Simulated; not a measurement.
# Rh4Ba2, PBE: a self-consistent calculation at fixed positions

Program: an electronic-structure code (development build), plane waves with its own PAW datasets. The cell is a known structure type with other elements put in, at an estimated volume. It was generated, and needn't be a real material.

## Input

Lengths are in Å, energies in eV and positions fractional. Keys for the starting density, mixing and convergence are left out.

```yaml
crystal:
  lattice:
    - [0.0, 3.97468, 3.97468]
    - [3.97468, 0.0, 3.97468]
    - [3.97468, 3.97468, 0.0]
  atoms:
    - { symbol: Rh, position: [0.625, 0.625, 0.625] }
    - { symbol: Rh, position: [0.125, 0.625, 0.625] }
    - { symbol: Rh, position: [0.625, 0.625, 0.125] }
    - { symbol: Rh, position: [0.625, 0.125, 0.625] }
    - { symbol: Ba, position: [0.0, 0.0, 0.0] }
    - { symbol: Ba, position: [0.25, 0.25, 0.25] }
kpoints:
  mp_grid: { grid: [4, 4, 4], shift: [0.0, 0.0, 0.0] }
magnetization:
  spin_polarized: false
scf:
  occupations: { method: gaussian, width: 0.0284 }
  lower_state_search: "off"
hamiltonian:
  pseudopotentials: { kind: paw }
  xc: pbe
basis:
  ecutwfc: 420
```

## Result

- Free energy: -37511.2183 eV per cell, -6251.8697 eV per atom (its zero depends on the PAW datasets)
- Energy extrapolated to zero smearing: -37511.2155 eV per cell
- Valence electrons: 88
- k-points at the start of the run: 8
- Spin: not polarised

Electrons near each atom are the smooth valence density's integral over a sphere (radii in Å: Rh 1.40, Ba 1.40). The spheres may overlap, only waves up to 11 Å⁻¹ are summed, and the values aren't ionic charges.

| Atom | Electrons |
|---|---|
| Rh 1 | 16.14 |
| Rh 2 | 16.14 |
| Rh 3 | 16.14 |
| Rh 4 | 16.14 |
| Ba 5 | 7.50 |
| Ba 6 | 7.50 |

Long-wave Fourier components of the smooth valence density, as its integral over the cell times exp(-iG·r), in electrons:

| h k l | d, Å | Re | Im |
|---|---|---|---|
| 0 0 1 | 4.590 | -13.5 | 13.5 |
| 0 1 0 | 4.590 | -13.5 | 13.5 |
| 1 0 0 | 4.590 | -13.5 | 13.5 |
| 1 1 1 | 4.590 | -13.5 | -13.5 |
| 0 1 -1 | 2.811 | 5.81 | 0.00 |
| 1 0 -1 | 2.811 | 5.81 | 0.00 |
| 1 1 2 | 2.811 | 5.81 | 0.00 |
| 1 2 1 | 2.811 | 5.81 | 0.00 |
| 1 -1 0 | 2.811 | 5.81 | 0.00 |
| 2 1 1 | 2.811 | 5.81 | 0.00 |
| 0 1 2 | 2.397 | 14.1 | 14.1 |
| 0 2 1 | 2.397 | 14.1 | 14.1 |
| 1 0 2 | 2.397 | 14.1 | 14.1 |
| 1 1 -1 | 2.397 | 14.1 | -14.1 |

This state isn't known to be the ground state.
